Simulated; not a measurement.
# K3InF6, PBE: a self-consistent calculation at fixed positions

Program: an electronic-structure code (development build), plane waves with its own PAW datasets. The cell is a known structure type with other elements put in, at an estimated volume. It was generated, and needn't be a real material.

## Input

Lengths are in Å, energies in eV and positions fractional. Keys for the starting density, mixing and convergence are left out.

```yaml
crystal:
  lattice:
    - [0.0, 4.548805, 4.548805]
    - [4.548805, 0.0, 4.548805]
    - [4.548805, 4.548805, 0.0]
  atoms:
    - { symbol: K, position: [0.75, 0.75, 0.75] }
    - { symbol: K, position: [0.25, 0.25, 0.25] }
    - { symbol: K, position: [0.0, 0.0, 0.0] }
    - { symbol: In, position: [0.5, 0.5, 0.5] }
    - { symbol: F, position: [0.2965, 0.7035, 0.7035] }
    - { symbol: F, position: [0.7035, 0.2965, 0.7035] }
    - { symbol: F, position: [0.7035, 0.2965, 0.2965] }
    - { symbol: F, position: [0.2965, 0.7035, 0.2965] }
    - { symbol: F, position: [0.7035, 0.7035, 0.2965] }
    - { symbol: F, position: [0.2965, 0.2965, 0.7035] }
kpoints:
  mp_grid: { grid: [4, 4, 4], shift: [0.0, 0.0, 0.0] }
magnetization:
  spin_polarized: false
scf:
  occupations: { method: fermi_dirac, width: 0.0393 }
  lower_state_search: "off"
hamiltonian:
  pseudopotentials: { kind: paw }
  xc: pbe
basis:
  ecutwfc: 420
```

## Result

- Free energy: -15067.5306 eV per cell, -1506.7531 eV per atom (its zero depends on the PAW datasets)
- Energy extrapolated to zero smearing: -15067.5306 eV per cell
- Valence electrons: 82
- k-points at the start of the run: 8
- Spin: not polarised

Electrons near each atom are the smooth valence density's integral over a sphere (radii in Å: K 1.40, In 1.40, F 0.96). The spheres may overlap, only waves up to 11 Å⁻¹ are summed, and the values aren't ionic charges.

| Atom | Electrons |
|---|---|
| K 1 | 7.77 |
| K 2 | 7.77 |
| K 3 | 7.85 |
| In 4 | 13.65 |
| F 5 | 6.80 |
| F 6 | 6.80 |
| F 7 | 6.80 |
| F 8 | 6.80 |
| F 9 | 6.80 |
| F 10 | 6.80 |

Long-wave Fourier components of the smooth valence density, as the integral over the cell of the density times exp(-iG·r), in electrons:

| h k l | d, Å | Re | Im |
|---|---|---|---|
| 0 0 1 | 5.253 | -14.7 | 0.00 |
| 0 1 0 | 5.253 | -14.7 | 0.00 |
| 1 0 0 | 5.253 | -14.7 | 0.00 |
| 1 1 1 | 5.253 | -14.7 | 0.00 |
| 0 1 1 | 4.549 | 18.3 | 0.00 |
| 1 0 1 | 4.549 | 18.3 | 0.00 |
| 1 1 0 | 4.549 | 18.3 | 0.00 |
| 1 2 1 | 3.216 | 16.3 | 0.00 |
| 2 1 1 | 3.216 | 16.3 | 0.00 |
| 0 1 -1 | 3.216 | 16.3 | 0.00 |
| 1 0 -1 | 3.216 | 16.3 | 0.00 |
| 1 1 2 | 3.216 | 16.3 | 0.00 |
| 1 -1 0 | 3.216 | 16.3 | 0.00 |
| 0 1 2 | 2.743 | -0.30 | 0.00 |

This state isn't known to be the ground state.
